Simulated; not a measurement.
# FO5CoReSr2, PBE: a self-consistent calculation at fixed positions

Program: an electronic-structure code (development build), plane waves with its own PAW datasets. The cell is a crystal's, with a point defect. It was generated, and needn't be a real material.

## Input

Lengths are in Å, energies in eV and positions fractional. Keys for the starting density, mixing and convergence are left out.

```yaml
crystal:
  lattice:
    - [0.011195, 5.455415, -0.018696]
    - [5.54167, 0.011195, -0.041366]
    - [2.805996, 2.746667, -3.985894]
  atoms:
    - { symbol: F, position: [0.210801, 0.287475, 0.988106] }
    - { symbol: O, position: [0.27546, 0.786499, 0.004993] }
    - { symbol: O, position: [0.736892, 0.706765, 0.049776] }
    - { symbol: O, position: [0.70477, 0.242586, 0.99704] }
    - { symbol: Co, position: [0.957521, 0.993522, 0.01405] }
    - { symbol: Re, position: [0.500664, 0.482703, 0.010744] }
    - { symbol: Sr, position: [0.727551, 0.2365, 0.539732] }
    - { symbol: Sr, position: [0.222143, 0.800666, 0.499252] }
    - { symbol: O, position: [0.239784, 0.262531, 0.482505] }
    - { symbol: O, position: [0.733825, 0.740679, 0.504033] }
kpoints:
  mp_grid: { grid: [4, 4, 5], shift: [0.0, 0.5, 0.0] }
magnetization:
  spin_polarized: false
scf:
  occupations: { method: fermi_dirac }
  lower_state_search: "off"
hamiltonian:
  pseudopotentials: { kind: paw }
  xc: pbe
basis:
  ecutwfc: 420
```

## Result

- Free energy: -26731.6582 eV per cell, -2673.1658 eV per atom (its zero depends on the PAW datasets)
- Energy extrapolated to zero smearing: -26731.5089 eV per cell
- Valence electrons: 89
- k-points at the start of the run: 40
- Spin: not polarised

Electrons near each atom are the smooth valence density's integral over a sphere (radii in Å: F 0.96, O 0.95, Co 1.39, Re 1.40, Sr 1.40). The spheres may overlap, only waves up to 11 Å⁻¹ are summed, and the values aren't ionic charges.

| Atom | Electrons |
|---|---|
| F 1 | 6.78 |
| O 2 | 5.68 |
| O 3 | 5.75 |
| O 4 | 5.90 |
| Co 5 | 17.31 |
| Re 6 | 14.88 |
| Sr 7 | 8.10 |
| Sr 8 | 8.09 |
| O 9 | 5.77 |
| O 10 | 5.71 |

Long-wave Fourier components of the smooth valence density, as its integral over the cell times exp(-iG·r), in electrons:

| h k l | d, Å | Re | Im |
|---|---|---|---|
| 0 1 1 | 4.571 | 3.53 | -1.76 |
| 0 1 0 | 4.507 | 4.15 | -1.79 |
| 1 0 1 | 4.505 | 1.49 | 2.29 |
| 1 0 0 | 4.477 | 1.81 | 2.98 |
| 0 0 1 | 3.955 | 23.0 | -2.06 |
| 1 1 1 | 3.895 | 20.2 | 4.48 |
| 1 -1 0 | 3.880 | 22.7 | -0.01 |
| 1 1 2 | 2.797 | 17.9 | -1.75 |
| 1 -1 -1 | 2.778 | 18.7 | 7.42 |
| 0 2 1 | 2.771 | 18.5 | 0.97 |
| 1 -1 1 | 2.762 | 18.3 | -0.17 |
| 1 1 0 | 2.754 | 17.2 | 2.31 |
| 2 0 1 | 2.728 | 18.3 | 4.86 |
| 0 1 2 | 2.395 | 7.17 | -2.53 |

This state isn't known to be the ground state.
